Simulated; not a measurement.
# Se6Tl6B2, r2SCAN: a self-consistent calculation at fixed positions

Program: an electronic-structure code (development build), plane waves with its own PAW datasets. The cell is a crystal's, with a point defect. It was generated, and needn't be a real material.

## Input

Lengths are in Å, energies in eV and positions fractional. Keys for the starting density, mixing and convergence are left out.

```yaml
crystal:
  lattice:
    - [5.568932, -0.00532, -0.094073]
    - [-0.009685, 9.950907, -0.098681]
    - [-1.023805, -0.065499, 6.713397]
  atoms:
    - { symbol: Se, position: [0.69535, 0.258305, 0.430796] }
    - { symbol: Se, position: [0.325405, 0.754961, 0.553721] }
    - { symbol: Se, position: [0.26353, 0.087004, 0.181387] }
    - { symbol: Tl, position: [0.77564, 0.581464, 0.827858] }
    - { symbol: Se, position: [0.780088, 0.918356, 0.83822] }
    - { symbol: Se, position: [0.262556, 0.406319, 0.174828] }
    - { symbol: Tl, position: [0.709933, 0.553428, 0.326795] }
    - { symbol: Se, position: [0.244932, 0.062851, 0.675603] }
    - { symbol: Tl, position: [0.251642, 0.443434, 0.667021] }
    - { symbol: Tl, position: [0.752159, 0.948493, 0.339] }
    - { symbol: Tl, position: [0.828433, 0.257264, 0.991191] }
    - { symbol: Tl, position: [0.207405, 0.744732, 0.013743] }
    - { symbol: B, position: [0.413837, 0.239295, 0.258366] }
    - { symbol: B, position: [0.605508, 0.74113, 0.741541] }
kpoints:
  mp_grid: { grid: [4, 2, 3], shift: [0.5, 0.0, 0.0] }
magnetization:
  spin_polarized: false
scf:
  occupations: { method: fermi_dirac }
  lower_state_search: "off"
hamiltonian:
  pseudopotentials: { kind: paw }
  xc: r2scan
basis:
  ecutwfc: 500
```

## Result

- Free energy: -101931.5796 eV per cell, -7280.8271 eV per atom (its zero depends on the PAW datasets)
- Energy extrapolated to zero smearing: -101931.4839 eV per cell
- Valence electrons: 180
- k-points at the start of the run: 12
- Spin: not polarised

Electrons near each atom are the smooth valence density's integral over a sphere (radii in Å: Se 1.40, Tl 1.40, B 1.15). The spheres may overlap, only waves up to 11 Å⁻¹ are summed, and the values aren't ionic charges.

| Atom | Electrons |
|---|---|
| Se 1 | 15.31 |
| Se 2 | 15.18 |
| Se 3 | 15.31 |
| Tl 4 | 11.59 |
| Se 5 | 14.95 |
| Se 6 | 15.25 |
| Tl 7 | 11.20 |
| Se 8 | 14.65 |
| Tl 9 | 11.17 |
| Tl 10 | 11.14 |
| Tl 11 | 11.20 |
| Tl 12 | 11.18 |
| B 13 | 3.63 |
| B 14 | 3.30 |

Long-wave Fourier components of the smooth valence density, as the integral over the cell of the density times exp(-iG·r), in electrons:

| h k l | d, Å | Re | Im |
|---|---|---|---|
| 0 1 0 | 9.949 | 4.89 | -5.41 |
| 0 0 1 | 6.694 | -2.68 | -2.23 |
| 0 1 -1 | 5.606 | 23.6 | -5.81 |
| 0 1 1 | 5.504 | -24.3 | 5.35 |
| 1 0 0 | 5.491 | -7.41 | -7.78 |
| 0 2 0 | 4.975 | 5.29 | 2.20 |
| 1 -1 0 | 4.818 | 3.63 | -0.21 |
| 1 1 0 | 4.797 | 3.09 | -2.65 |
| 1 0 -1 | 4.644 | 20.4 | -7.70 |
| 1 1 -1 | 4.223 | -17.4 | 6.70 |
| 1 -1 -1 | 4.193 | 14.7 | 2.26 |
| 0 2 -1 | 4.031 | 1.49 | -0.92 |
| 0 2 1 | 3.955 | 2.63 | 5.11 |
| 1 0 1 | 3.935 | 16.1 | 7.38 |

This state isn't known to be the ground state.
